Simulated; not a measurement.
# Mn2Cr4O8, PBE: a self-consistent calculation at fixed positions

Program: an electronic-structure code (development build), plane waves with its own PAW datasets. The cell is a slab in vacuum. It was generated, and needn't be a real material.

## Input

Lengths are in Å, energies in eV and positions fractional. Keys for the starting density, mixing and convergence are left out.

```yaml
crystal:
  lattice:
    - [5.864716, 0.0, 0.0]
    - [2.940838, 5.072499, 0.0]
    - [0.0, 0.0, 12.934222]
  atoms:
    - { symbol: Mn, position: [0.166014, 0.138807, 0.170767] }
    - { symbol: Mn, position: [0.515401, 0.493741, 0.272089] }
    - { symbol: Cr, position: [0.660009, 0.681163, 0.02728] }
    - { symbol: Cr, position: [0.127298, 0.681837, 0.024324] }
    - { symbol: Cr, position: [0.859463, 0.773719, 0.236306] }
    - { symbol: Cr, position: [0.607798, 0.224615, 0.047489] }
    - { symbol: O, position: [0.688501, 0.686489, 0.324219] }
    - { symbol: O, position: [0.516383, 0.944165, 0.121606] }
    - { symbol: O, position: [0.500741, 0.510967, 0.12644] }
    - { symbol: O, position: [0.996405, 0.557441, 0.110003] }
    - { symbol: O, position: [0.092451, 0.712876, 0.320579] }
    - { symbol: O, position: [0.960149, 0.935846, 0.113713] }
    - { symbol: O, position: [0.670489, 0.115159, 0.315205] }
    - { symbol: O, position: [0.187008, 0.109663, 0.321434] }
kpoints:
  mp_grid: { grid: [4, 4, 1], shift: [0.5, 0.5, 0.0] }
magnetization:
  spin_polarized: false
scf:
  occupations: { method: fermi_dirac }
  lower_state_search: "off"
hamiltonian:
  pseudopotentials: { kind: paw }
  xc: pbe
basis:
  ecutwfc: 420
```

## Result

- Free energy: -25831.5008 eV per cell, -1845.1072 eV per atom (its zero depends on the PAW datasets)
- Energy extrapolated to zero smearing: -25831.0531 eV per cell
- Valence electrons: 134
- k-points at the start of the run: 8
- Spin: not polarised

Electrons near each atom are the smooth valence density's integral over a sphere (radii in Å: Mn 1.40, Cr 1.40, O 0.95). The spheres may overlap, only waves up to 11 Å⁻¹ are summed, and the values aren't ionic charges.

| Atom | Electrons |
|---|---|
| Mn 1 | 14.47 |
| Mn 2 | 14.53 |
| Cr 3 | 13.63 |
| Cr 4 | 14.39 |
| Cr 5 | 15.03 |
| Cr 6 | 13.57 |
| O 7 | 5.56 |
| O 8 | 5.71 |
| O 9 | 5.71 |
| O 10 | 5.78 |
| O 11 | 5.59 |
| O 12 | 5.74 |
| O 13 | 5.43 |
| O 14 | 5.30 |

Long-wave Fourier components of the smooth valence density, as the integral over the cell of the density times exp(-iG·r), in electrons:

| h k l | d, Å | Re | Im |
|---|---|---|---|
| 0 0 1 | 12.934 | 53.0 | -86.5 |
| 0 0 2 | 6.467 | -10.7 | -29.7 |
| 1 1 0 | 5.081 | 1.24 | 12.0 |
| 1 0 0 | 5.074 | -4.32 | 12.1 |
| 0 1 0 | 5.072 | -6.12 | 20.5 |
| 1 1 1 | 4.729 | 3.22 | 8.22 |
| 1 1 -1 | 4.729 | -4.12 | 8.22 |
| 1 0 1 | 4.723 | 4.02 | 5.60 |
| 1 0 -1 | 4.723 | -7.91 | 3.67 |
| 0 1 1 | 4.722 | 4.92 | 9.77 |
| 0 1 -1 | 4.722 | -13.5 | 8.91 |
| 0 0 3 | 4.311 | 24.3 | -7.94 |
| 1 1 2 | 3.995 | 1.04 | 11.4 |
| 1 1 -2 | 3.995 | 1.19 | 3.11 |

This state isn't known to be the ground state. Spin polarisation was switched off, and a magnetic state may lie much lower.
